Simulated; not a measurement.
# TiSe2, a composed functional: a self-consistent calculation at fixed positions

Program: an electronic-structure code (development build), plane waves with its own PAW datasets. The cell is a known structure type with other elements put in, then strained and with its atoms displaced. It was generated, and needn't be a real material.

## Input

Lengths are in Å, energies in eV and positions fractional. Keys for the starting density, mixing and convergence are left out.

```yaml
crystal:
  lattice:
    - [3.285934, -0.042343, -0.02594]
    - [-1.679637, 2.85496, 0.017133]
    - [-0.026179, -1.879806, 6.53601]
  atoms:
    - { symbol: Ti, position: [0.957794, 0.993496, 0.014089] }
    - { symbol: Se, position: [0.264959, 0.53016, 0.752577] }
    - { symbol: Se, position: [0.438423, 0.801946, 0.234588] }
kpoints:
  mp_grid: { grid: [6, 7, 3], shift: [0.5, 0.0, 0.0] }
magnetization:
  spin_polarized: false
scf:
  occupations: { method: fermi_dirac }
  lower_state_search: "off"
hamiltonian:
  pseudopotentials: { kind: paw }
  xc: { exchange: b88, correlation: lda }
basis:
  ecutwfc: 420
```

## Result

- Free energy: -13567.0518 eV per cell, -4522.3506 eV per atom (its zero depends on the PAW datasets)
- Energy extrapolated to zero smearing: -13567.0347 eV per cell
- Valence electrons: 44
- k-points at the start of the run: 63
- Spin: not polarised

Electrons near each atom are the smooth valence density's integral over a sphere (radii in Å: Ti 1.40, Se 1.40). The spheres may overlap, only waves up to 11 Å⁻¹ are summed, and the values aren't ionic charges.

| Atom | Electrons |
|---|---|
| Ti 1 | 11.47 |
| Se 2 | 15.16 |
| Se 3 | 15.42 |

Long-wave Fourier components of the smooth valence density, as its integral over the cell times exp(-iG·r), in electrons:

| h k l | d, Å | Re | Im |
|---|---|---|---|
| 0 0 1 | 6.538 | 12.1 | -0.84 |
| 0 0 2 | 3.269 | -15.1 | -3.23 |
| 1 -1 0 | 2.850 | -1.03 | 20.2 |
| 0 1 -1 | 2.803 | -0.82 | 15.6 |
| 1 0 0 | 2.777 | -3.96 | -12.5 |
| 1 -1 1 | 2.747 | 3.66 | 7.67 |
| 0 1 0 | 2.724 | 0.01 | 12.0 |
| 1 0 -1 | 2.710 | -0.95 | -6.69 |
| 1 -1 -1 | 2.496 | 7.62 | -2.45 |
| 0 1 -2 | 2.450 | 10.6 | -8.27 |
| 1 0 1 | 2.426 | 10.8 | 8.28 |
| 1 -1 2 | 2.302 | 13.4 | -14.1 |
| 0 1 1 | 2.300 | 12.6 | -10.9 |
| 1 0 -2 | 2.298 | 14.5 | 13.0 |

This state isn't known to be the ground state.
